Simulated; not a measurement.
# CuC2N2S2, r2SCAN: a self-consistent calculation at fixed positions

Program: an electronic-structure code (development build), plane waves with its own PAW datasets. The cell matches entry 1559345 of the Crystallography Open Database, at 0.988 times its volume per atom.

## Input

Lengths are in Å, energies in eV and positions fractional. Keys for the starting density, mixing and convergence are left out.

```yaml
crystal:
  lattice:
    - [3.89975797, 0.0, 0.0]
    - [-2.24610826, 5.16577813, 0.0]
    - [0.51909336, 1.10051776, 5.91880956]
  atoms:
    - { symbol: Cu, position: [0.0, 0.0, 0.0] }
    - { symbol: C, position: [0.73998, 0.51547, 0.78756] }
    - { symbol: C, position: [0.26002, 0.48453, 0.21244] }
    - { symbol: "N", position: [0.12878, 0.28463, 0.15861] }
    - { symbol: "N", position: [0.87122, 0.71537, 0.84139] }
    - { symbol: S, position: [0.54961, 0.22294, 0.71543] }
    - { symbol: S, position: [0.45039, 0.77706, 0.28457] }
kpoints:
  mp_grid: { grid: [5, 4, 3], shift: [0.0, 0.0, 0.0] }
magnetization:
  spin_polarized: true
scf:
  occupations: { method: tetrahedron }
hamiltonian:
  pseudopotentials: { kind: paw }
  xc: r2scan
basis:
  ecutwfc: 500
```

## Result

- Free energy: -9714.0543 eV per cell, -1387.7220 eV per atom (its zero depends on the PAW datasets)
- Valence electrons: 49
- k-points at the start of the run: 31
- Spin: collinear
- Total spin moment of the cell: about 1.0 μB

Electrons near each atom are the smooth valence density's integral over a sphere (radii in Å: Cu 1.40, C 1.06, N 1.02, S 1.32). The spheres may overlap, only waves up to 11 Å⁻¹ are summed, and the values aren't ionic charges. The spin moments are the program's own, from other spheres that don't overlap.

| Atom | Electrons | Spin moment, μB |
|---|---|---|
| Cu 1 | 18.84 | 0.54 |
| C 2 | 4.93 | 0.00 |
| C 3 | 4.93 | 0.00 |
| N 4 | 5.46 | 0.05 |
| N 5 | 5.46 | 0.05 |
| S 6 | 5.63 | 0.05 |
| S 7 | 5.63 | 0.05 |

Long-wave Fourier components of the smooth valence density, as the integral over the cell of the density times exp(-iG·r), in electrons:

| h k l | d, Å | Re | Im |
|---|---|---|---|
| 0 0 1 | 5.919 | 21.9 | 0.00 |
| 0 1 0 | 5.079 | 10.3 | 0.00 |
| 0 1 1 | 4.258 | 14.0 | 0.00 |
| 1 -1 0 | 3.713 | 17.7 | 0.00 |
| 0 1 -1 | 3.547 | 13.5 | 0.00 |
| 1 0 0 | 3.534 | 14.1 | 0.00 |
| 1 0 1 | 3.262 | 7.97 | 0.00 |
| 1 -1 1 | 3.184 | 31.8 | 0.00 |
| 1 -1 -1 | 3.108 | 3.52 | 0.00 |
| 0 0 2 | 2.959 | 3.28 | 0.00 |
| 1 0 -1 | 2.849 | 26.8 | 0.00 |
| 0 1 2 | 2.788 | 9.78 | 0.00 |
| 1 -2 0 | 2.648 | 10.3 | 0.00 |
| 0 2 0 | 2.539 | 7.85 | 0.00 |

This state isn't known to be the ground state.
